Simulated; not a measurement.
# N2Ti2I2Zn2O2, a composed functional: a self-consistent calculation at fixed positions

Program: an electronic-structure code (development build), plane waves with its own PAW datasets. The cell is a stack of two films. It was generated, and needn't be a real material.

## Input

Lengths are in Å, energies in eV and positions fractional. Keys for the starting density, mixing and convergence are left out.

```yaml
crystal:
  lattice:
    - [3.39826, -0.025152, -0.026188]
    - [0.034003, -4.668171, 0.025864]
    - [-0.091689, -0.066982, 12.001162]
  atoms:
    - { symbol: "N", position: [0.119033, 0.84765, 0.320354] }
    - { symbol: "N", position: [0.633457, 0.357771, 0.362289] }
    - { symbol: Ti, position: [0.641947, 0.853856, 0.395542], spin: 1.0 }
    - { symbol: Ti, position: [0.105013, 0.366626, 0.279312], spin: 1.0 }
    - { symbol: I, position: [0.13141, 0.867743, 0.551626] }
    - { symbol: I, position: [0.590111, 0.359436, 0.12781] }
    - { symbol: Zn, position: [0.334546, 0.251846, 0.77983] }
    - { symbol: Zn, position: [0.817462, 0.721579, 0.868323] }
    - { symbol: O, position: [0.318456, 0.628494, 0.78381] }
    - { symbol: O, position: [0.807209, 0.133228, 0.870476] }
kpoints:
  mp_grid: { grid: [5, 4, 2], shift: [0.0, 0.0, 0.5] }
magnetization:
  spin_polarized: true
scf:
  occupations: { method: fermi_dirac, width: 0.0126 }
hamiltonian:
  pseudopotentials: { kind: paw }
  xc: { exchange: r2scan, correlation: pbesol }
basis:
  ecutwfc: 500
```

## Result

- Free energy: -28667.9945 eV per cell, -2866.7994 eV per atom (its zero depends on the PAW datasets)
- Energy extrapolated to zero smearing: -28667.9945 eV per cell
- Valence electrons: 104
- k-points at the start of the run: 20
- Spin: collinear, with every site's spin moment under 0.01 μB

Electrons near each atom are the smooth valence density's integral over a sphere (radii in Å: N 1.02, Ti 1.40, I 1.40, Zn 1.40, O 0.95). The spheres may overlap, only waves up to 11 Å⁻¹ are summed, and the values aren't ionic charges.

| Atom | Electrons |
|---|---|
| N 1 | 4.96 |
| N 2 | 4.91 |
| Ti 3 | 11.50 |
| Ti 4 | 11.44 |
| I 5 | 15.30 |
| I 6 | 15.34 |
| Zn 7 | 11.72 |
| Zn 8 | 11.40 |
| O 9 | 5.74 |
| O 10 | 5.64 |

Long-wave Fourier components of the smooth valence density, as its integral over the cell times exp(-iG·r), in electrons:

| h k l | d, Å | Re | Im |
|---|---|---|---|
| 0 0 1 | 11.999 | -5.25 | -2.89 |
| 0 0 2 | 6.000 | -15.8 | 20.9 |
| 0 1 0 | 4.668 | -2.25 | -0.12 |
| 0 1 1 | 4.367 | -26.3 | -8.42 |
| 0 1 -1 | 4.334 | -5.76 | -25.8 |
| 0 0 3 | 4.000 | -20.7 | -2.83 |
| 0 1 2 | 3.704 | 4.57 | 23.0 |
| 0 1 -2 | 3.664 | 26.1 | 12.5 |
| 1 0 0 | 3.398 | -1.48 | -0.10 |
| 1 0 -1 | 3.283 | -16.1 | 10.3 |
| 1 0 1 | 3.256 | 0.22 | 16.1 |
| 0 1 3 | 3.054 | -10.1 | 7.19 |
| 0 1 -3 | 3.020 | 11.9 | -7.05 |
| 0 0 4 | 3.000 | -15.8 | -25.8 |

This state isn't known to be the ground state.
